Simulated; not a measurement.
# Se2Na4, a composed functional: a self-consistent calculation at fixed positions

Program: an electronic-structure code (development build), plane waves with its own PAW datasets. The cell is strained, with displaced atoms. It was generated, and needn't be a real material.

## Input

Lengths are in Å, energies in eV and positions fractional. Keys for the starting density, mixing and convergence are left out.

```yaml
crystal:
  lattice:
    - [-3.548876, 0.035609, 3.432429]
    - [3.476247, 0.003863, 3.3598]
    - [-0.031746, 6.920106, 0.039472]
  atoms:
    - { symbol: Se, position: [0.96454, 0.933138, 0.96206] }
    - { symbol: Se, position: [0.530191, 0.479296, 0.45814] }
    - { symbol: Na, position: [0.911781, 0.470687, 0.190793] }
    - { symbol: Na, position: [0.474186, 0.914404, 0.727187] }
    - { symbol: Na, position: [0.060604, 0.569839, 0.793431] }
    - { symbol: Na, position: [0.502733, 0.974705, 0.268327] }
kpoints:
  mp_grid: { grid: [4, 4, 3], shift: [0.0, 0.5, 0.5] }
magnetization:
  spin_polarized: false
scf:
  occupations: { method: methfessel_paxton, width: 0.0387 }
  lower_state_search: "off"
hamiltonian:
  pseudopotentials: { kind: paw }
  xc: { exchange: r2scan, correlation: pbe }
basis:
  ecutwfc: 500
```

## Result

- Free energy: -16915.4917 eV per cell, -2819.2486 eV per atom (its zero depends on the PAW datasets)
- Energy extrapolated to zero smearing: -16915.4917 eV per cell
- Valence electrons: 68
- k-points at the start of the run: 24
- Spin: not polarised

Electrons near each atom are the smooth valence density's integral over a sphere (radii in Å: Se 1.40, Na 1.40). The spheres may overlap, only waves up to 11 Å⁻¹ are summed, and the values aren't ionic charges.

| Atom | Electrons |
|---|---|
| Se 1 | 15.20 |
| Se 2 | 15.09 |
| Na 3 | 8.35 |
| Na 4 | 8.25 |
| Na 5 | 8.59 |
| Na 6 | 8.28 |

Long-wave Fourier components of the smooth valence density, as its integral over the cell times exp(-iG·r), in electrons:

| h k l | d, Å | Re | Im |
|---|---|---|---|
| 0 0 1 | 6.920 | 3.11 | -0.17 |
| 1 0 0 | 4.934 | -1.68 | 5.85 |
| 0 1 0 | 4.832 | -1.40 | 10.9 |
| 1 0 1 | 4.045 | 38.1 | 8.45 |
| 1 0 -1 | 3.990 | 23.0 | -5.91 |
| 0 1 1 | 3.965 | 9.22 | 12.0 |
| 0 1 -1 | 3.958 | 26.1 | 0.92 |
| 1 -1 0 | 3.512 | -3.72 | -5.33 |
| 0 0 2 | 3.460 | -3.67 | 10.0 |
| 1 1 0 | 3.395 | -0.82 | 1.32 |
| 1 -1 1 | 3.143 | -5.61 | -0.68 |
| 1 -1 -1 | 3.120 | 1.53 | 0.08 |
| 1 1 1 | 3.062 | -10.9 | 8.49 |
| 1 1 -1 | 3.035 | 3.74 | 6.52 |

This state isn't known to be the ground state.
